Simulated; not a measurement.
# NbC, a composed functional: a self-consistent calculation at fixed positions

Program: an electronic-structure code (development build), plane waves with its own PAW datasets. The cell is a known structure type with other elements put in, then strained and with its atoms displaced. It was generated, and needn't be a real material.

## Input

Lengths are in Å, energies in eV and positions fractional. Keys for the starting density, mixing and convergence are left out.

```yaml
crystal:
  lattice:
    - [0.049885, 2.188798, 2.256915]
    - [2.245529, 0.07377, 2.233031]
    - [2.181844, 2.101229, 0.137454]
  atoms:
    - { symbol: Nb, position: [0.463266, 0.501137, 0.496297], spin: 1.0 }
    - { symbol: C, position: [0.015691, 0.993691, 0.992441] }
kpoints:
  mp_grid: { grid: [4, 4, 5], shift: [0, 0, 0] }
magnetization:
  spin_polarized: true
scf:
  occupations: { method: gaussian, width: 0.012 }
hamiltonian:
  pseudopotentials: { kind: paw }
  xc:
    exchange: pbe
    correlation: pbe
    exx: { coeff: 0.285, omega: 0.158 }
basis:
  ecutwfc: 420
```

## Result

The hybrid ran on the mesh above. Its free energy and density were then corrected to a 7×7×7 mesh, by adding the change that a PBE run showed between the two meshes.

- Free energy: -4806.2581 eV per cell, -2403.1290 eV per atom (its zero depends on the PAW datasets)
- Valence electrons: 17
- k-points at the start of the run: 42
- Spin: collinear, with every site's spin moment under 0.01 μB

Electrons near each atom are the smooth valence density's integral over a sphere (radii in Å: Nb 1.40, C 1.06). The spheres may overlap, only waves up to 11 Å⁻¹ are summed, and the values aren't ionic charges.

| Atom | Electrons |
|---|---|
| Nb 1 | 12.13 |
| C 2 | 4.26 |

Long-wave Fourier components of the smooth valence density, as its integral over the cell times exp(-iG·r), in electrons:

| h k l | d, Å | Re | Im |
|---|---|---|---|
| 1 1 1 | 2.590 | -3.42 | -1.43 |
| 1 0 0 | 2.515 | -3.32 | -1.46 |
| 0 1 0 | 2.472 | -3.37 | 0.12 |
| 0 0 1 | 2.379 | -3.19 | -0.03 |
| 0 1 1 | 2.187 | 5.89 | 0.21 |
| 1 1 0 | 2.169 | 5.69 | 0.85 |
| 1 0 1 | 2.104 | 5.29 | 0.92 |
| 1 2 1 | 1.582 | 2.63 | 0.49 |
| 2 1 1 | 1.571 | 2.37 | 0.83 |
| 1 -1 0 | 1.523 | 2.29 | 0.34 |
| 1 1 2 | 1.509 | 2.21 | 0.47 |
| 1 0 -1 | 1.501 | 2.23 | 0.27 |
| 0 1 -1 | 1.456 | 1.98 | -0.04 |
| 2 2 1 | 1.353 | -0.88 | -0.59 |

This state isn't known to be the ground state.
